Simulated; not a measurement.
# ErMg2Sb2, r2SCAN: a self-consistent calculation at fixed positions

Program: an electronic-structure code (development build), plane waves with its own PAW datasets. The cell is a known structure type with other elements put in, then strained and with its atoms displaced. It was generated, and needn't be a real material.

## Input

Lengths are in Å, energies in eV and positions fractional. Keys for the starting density, mixing and convergence are left out.

```yaml
crystal:
  lattice:
    - [4.706581, 0.019326, -0.020609]
    - [-2.336554, 4.057477, 0.014614]
    - [-0.033523, 0.008094, 7.681779]
  atoms:
    - { symbol: Er, position: [0.002827, 0.990726, 0.997029] }
    - { symbol: Mg, position: [0.3335, 0.666623, 0.610694] }
    - { symbol: Mg, position: [0.64267, 0.333574, 0.373156] }
    - { symbol: Sb, position: [0.319288, 0.643724, 0.251025] }
    - { symbol: Sb, position: [0.705032, 0.345378, 0.752989] }
kpoints:
  mp_grid: { grid: [5, 5, 3], shift: [0.5, 0.5, 0.5] }
magnetization:
  spin_polarized: false
scf:
  occupations: { method: fermi_dirac, width: 0.1138 }
  lower_state_search: standard
hamiltonian:
  pseudopotentials: { kind: paw }
  xc: r2scan
basis:
  ecutwfc: 500
```

## Result

- Free energy: -28951.9123 eV per cell, -5790.3825 eV per atom (its zero depends on the PAW datasets)
- Energy extrapolated to zero smearing: -28951.6859 eV per cell
- Valence electrons: 72
- k-points at the start of the run: 38
- Spin: not polarised

Electrons near each atom are the smooth valence density's integral over a sphere (radii in Å: Er 1.40, Mg 1.40, Sb 1.40). The spheres may overlap, only waves up to 11 Å⁻¹ are summed, and the values aren't ionic charges.

| Atom | Electrons |
|---|---|
| Er 1 | 19.90 |
| Mg 2 | 8.88 |
| Mg 3 | 8.87 |
| Sb 4 | 13.30 |
| Sb 5 | 13.27 |

Long-wave Fourier components of the smooth valence density, as its integral over the cell times exp(-iG·r), in electrons:

| h k l | d, Å | Re | Im |
|---|---|---|---|
| 0 0 1 | 7.681 | 6.85 | -0.30 |
| 1 0 0 | 4.088 | 0.35 | -0.37 |
| 0 1 0 | 4.067 | -4.07 | 0.55 |
| 1 -1 0 | 4.059 | -1.89 | -0.45 |
| 0 0 2 | 3.841 | -3.61 | 1.29 |
| 1 0 -1 | 3.619 | 33.2 | -1.88 |
| 1 -1 -1 | 3.602 | 13.0 | 0.51 |
| 1 0 1 | 3.599 | 11.6 | 3.60 |
| 0 1 1 | 3.598 | 29.2 | 1.43 |
| 0 1 -1 | 3.591 | 14.0 | -0.89 |
| 1 -1 1 | 3.576 | 28.6 | -3.60 |
| 1 0 -2 | 2.808 | 30.7 | -1.33 |
| 1 -1 -2 | 2.802 | 10.1 | -2.03 |
| 0 1 2 | 2.795 | 35.1 | 2.53 |

This state isn't known to be the ground state.
